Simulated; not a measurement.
# Ti4P4, PBE: a self-consistent calculation at fixed positions

Program: an electronic-structure code (development build), plane waves with its own PAW datasets. The cell is strained, with displaced atoms. It was generated, and needn't be a real material.

## Input

Lengths are in Å, energies in eV and positions fractional. Keys for the starting density, mixing and convergence are left out.

```yaml
crystal:
  lattice:
    - [3.539613, 0.025898, 0.022997]
    - [-1.747378, 2.977422, 0.001694]
    - [0.076918, 0.050953, 11.366865]
  atoms:
    - { symbol: Ti, position: [0.311621, 0.654718, 0.127507] }
    - { symbol: Ti, position: [0.70781, 0.335458, 0.623205] }
    - { symbol: Ti, position: [0.347142, 0.667849, 0.371164] }
    - { symbol: Ti, position: [0.657405, 0.355172, 0.883808] }
    - { symbol: P, position: [0.960776, 0.986873, 0.002545] }
    - { symbol: P, position: [0.988741, 0.017281, 0.49089] }
    - { symbol: P, position: [0.658225, 0.285804, 0.24728] }
    - { symbol: P, position: [0.325637, 0.671358, 0.743544] }
kpoints:
  mp_grid: { grid: [6, 6, 2], shift: [0.5, 0.5, 0.0] }
magnetization:
  spin_polarized: false
scf:
  occupations: { method: fermi_dirac }
  lower_state_search: "off"
hamiltonian:
  pseudopotentials: { kind: paw }
  xc: pbe
basis:
  ecutwfc: 420
```

## Result

- Free energy: -13030.0672 eV per cell, -1628.7584 eV per atom (its zero depends on the PAW datasets)
- Energy extrapolated to zero smearing: -13029.9916 eV per cell
- Valence electrons: 68
- k-points at the start of the run: 36
- Spin: not polarised

Electrons near each atom are the smooth valence density's integral over a sphere (radii in Å: Ti 1.40, P 1.39). The spheres may overlap, only waves up to 11 Å⁻¹ are summed, and the values aren't ionic charges.

| Atom | Electrons |
|---|---|
| Ti 1 | 11.31 |
| Ti 2 | 11.22 |
| Ti 3 | 11.33 |
| Ti 4 | 11.15 |
| P 5 | 5.00 |
| P 6 | 4.94 |
| P 7 | 5.01 |
| P 8 | 4.86 |

Long-wave Fourier components of the smooth valence density, as its integral over the cell times exp(-iG·r), in electrons:

| h k l | d, Å | Re | Im |
|---|---|---|---|
| 0 0 1 | 11.366 | 0.31 | -1.22 |
| 0 0 2 | 5.683 | 0.48 | -0.20 |
| 0 0 3 | 3.789 | 1.26 | 1.29 |
| 1 0 0 | 3.066 | -11.3 | 0.91 |
| 1 -1 0 | 3.026 | -13.4 | 1.42 |
| 0 1 0 | 2.990 | -13.5 | 0.15 |
| 1 0 1 | 2.972 | -15.7 | 0.42 |
| 1 0 -1 | 2.948 | 14.3 | -1.73 |
| 1 -1 1 | 2.929 | 15.8 | -1.64 |
| 1 -1 -1 | 2.919 | -13.2 | -1.98 |
| 0 1 1 | 2.898 | 12.6 | -0.33 |
| 0 1 -1 | 2.885 | -14.5 | 0.83 |
| 0 0 4 | 2.841 | -21.1 | 1.69 |
| 1 0 2 | 2.716 | 4.19 | -1.27 |

This state isn't known to be the ground state.
